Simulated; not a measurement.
# Zr2Se2Ge2, PBE: a self-consistent calculation at fixed positions

Program: an electronic-structure code (development build), plane waves with its own PAW datasets. The cell is a known structure type with other elements put in, at an estimated volume. It was generated, and needn't be a real material.

## Input

Lengths are in Å, energies in eV and positions fractional. Keys for the starting density, mixing and convergence are left out.

```yaml
crystal:
  lattice:
    - [3.784364, 0.0, 0.0]
    - [0.0, 3.784364, 0.0]
    - [0.0, 0.0, 8.369225]
  atoms:
    - { symbol: Zr, position: [0.0, 0.5, 0.276] }
    - { symbol: Zr, position: [0.5, 0.0, 0.724] }
    - { symbol: Se, position: [0.0, 0.5, 0.622] }
    - { symbol: Se, position: [0.5, 0.0, 0.378] }
    - { symbol: Ge, position: [0.0, 0.0, 0.0] }
    - { symbol: Ge, position: [0.5, 0.5, 0.0] }
kpoints:
  mp_grid: { grid: [5, 5, 2], shift: [0.5, 0.5, 0.0] }
magnetization:
  spin_polarized: false
scf:
  occupations: { method: cold, width: 0.2211 }
  lower_state_search: "off"
hamiltonian:
  pseudopotentials: { kind: paw }
  xc: pbe
basis:
  ecutwfc: 420
```

## Result

- Free energy: -27901.8376 eV per cell, -4650.3063 eV per atom (its zero depends on the PAW datasets)
- Energy extrapolated to zero smearing: -27901.8281 eV per cell
- Valence electrons: 84
- k-points at the start of the run: 12
- Spin: not polarised

Electrons near each atom are the smooth valence density's integral over a sphere (radii in Å: Zr 1.40, Se 1.40, Ge 1.40). The spheres may overlap, only waves up to 11 Å⁻¹ are summed, and the values aren't ionic charges.

| Atom | Electrons |
|---|---|
| Zr 1 | 9.94 |
| Zr 2 | 9.94 |
| Se 3 | 15.16 |
| Se 4 | 15.16 |
| Ge 5 | 13.03 |
| Ge 6 | 13.03 |

Long-wave Fourier components of the smooth valence density, as its integral over the cell times exp(-iG·r), in electrons:

| h k l | d, Å | Re | Im |
|---|---|---|---|
| 0 0 1 | 8.369 | 1.19 | 0.00 |
| 0 0 2 | 4.185 | 8.43 | 0.00 |
| 0 1 1 | 3.448 | 0.00 | -2.97 |
| 0 1 -1 | 3.448 | 0.00 | 2.97 |
| 1 0 1 | 3.448 | 0.00 | 2.97 |
| 1 0 -1 | 3.448 | 0.00 | -2.97 |
| 0 1 2 | 2.807 | 0.00 | 17.4 |
| 0 1 -2 | 2.807 | 0.00 | -17.4 |
| 1 0 2 | 2.807 | 0.00 | -17.4 |
| 1 0 -2 | 2.807 | 0.00 | 17.4 |
| 0 0 3 | 2.790 | 37.1 | 0.00 |
| 1 1 0 | 2.676 | -12.2 | 0.00 |
| 1 -1 0 | 2.676 | -12.2 | 0.00 |
| 1 1 1 | 2.549 | 33.0 | 0.00 |

This state isn't known to be the ground state.
